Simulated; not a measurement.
# Na2B2F8, a composed functional: a self-consistent calculation at fixed positions

Program: an electronic-structure code (development build), plane waves with its own PAW datasets. The cell matches entry 9007507 of the Crystallography Open Database, at 1.040 times its volume per atom.

## Input

Lengths are in Å, energies in eV and positions fractional. Keys for the starting density, mixing and convergence are left out.

```yaml
crystal:
  lattice:
    - [3.46342179, 3.17218595, 0.0]
    - [3.46342179, -3.17218595, 0.0]
    - [0.0, 0.0, -6.88104827]
  atoms:
    - { symbol: Na, position: [0.6552, 0.3448, 0.75] }
    - { symbol: Na, position: [0.3448, 0.6552, 0.25] }
    - { symbol: B, position: [0.1608, 0.8392, 0.75] }
    - { symbol: B, position: [0.8392, 0.1608, 0.25] }
    - { symbol: F, position: [0.292, 0.708, 0.9154] }
    - { symbol: F, position: [0.708, 0.292, 0.4154] }
    - { symbol: F, position: [0.708, 0.292, 0.0846] }
    - { symbol: F, position: [0.292, 0.708, 0.5846] }
    - { symbol: F, position: [0.1956, 0.1332, 0.75] }
    - { symbol: F, position: [0.8044, 0.8668, 0.25] }
    - { symbol: F, position: [0.1332, 0.1956, 0.25] }
    - { symbol: F, position: [0.8668, 0.8044, 0.75] }
kpoints:
  mp_grid: { grid: [4, 4, 3], shift: [0.5, 0.5, 0.0] }
magnetization:
  spin_polarized: false
scf:
  occupations: { method: fermi_dirac, width: 0.1047 }
  lower_state_search: "off"
hamiltonian:
  pseudopotentials: { kind: paw }
  xc: { exchange: { rpbe: 0.26, rpw86: 0.74 }, correlation: pbe }
basis:
  ecutwfc: 420
```

## Result

- Free energy: -9828.9258 eV per cell, -819.0771 eV per atom (its zero depends on the PAW datasets)
- Energy extrapolated to zero smearing: -9828.9258 eV per cell
- Valence electrons: 80
- k-points at the start of the run: 12
- Spin: not polarised

Electrons near each atom are the smooth valence density's integral over a sphere (radii in Å: Na 1.40, B 1.15, F 0.96). The spheres may overlap, only waves up to 11 Å⁻¹ are summed, and the values aren't ionic charges.

| Atom | Electrons |
|---|---|
| Na 1 | 8.23 |
| Na 2 | 8.23 |
| B 3 | 5.95 |
| B 4 | 5.95 |
| F 5 | 6.84 |
| F 6 | 6.84 |
| F 7 | 6.84 |
| F 8 | 6.84 |
| F 9 | 6.83 |
| F 10 | 6.83 |
| F 11 | 6.83 |
| F 12 | 6.83 |

Long-wave Fourier components of the smooth valence density, as its integral over the cell times exp(-iG·r), in electrons:

| h k l | d, Å | Re | Im |
|---|---|---|---|
| 0 1 0 | 4.678 | -0.46 | 0.00 |
| 1 0 0 | 4.678 | -0.46 | 0.00 |
| 0 1 1 | 3.869 | -4.88 | 0.00 |
| 0 1 -1 | 3.869 | 4.88 | 0.00 |
| 1 0 1 | 3.869 | 4.88 | 0.00 |
| 1 0 -1 | 3.869 | -4.88 | 0.00 |
| 1 1 0 | 3.463 | 28.8 | 0.00 |
| 0 0 2 | 3.441 | -28.4 | 0.00 |
| 1 -1 0 | 3.172 | -4.66 | 0.00 |
| 1 -1 1 | 2.881 | 16.7 | 0.00 |
| 1 -1 -1 | 2.881 | -16.7 | 0.00 |
| 0 1 2 | 2.772 | -6.97 | 0.00 |
| 0 1 -2 | 2.772 | -6.97 | 0.00 |
| 1 0 2 | 2.772 | -6.97 | 0.00 |

This state isn't known to be the ground state.
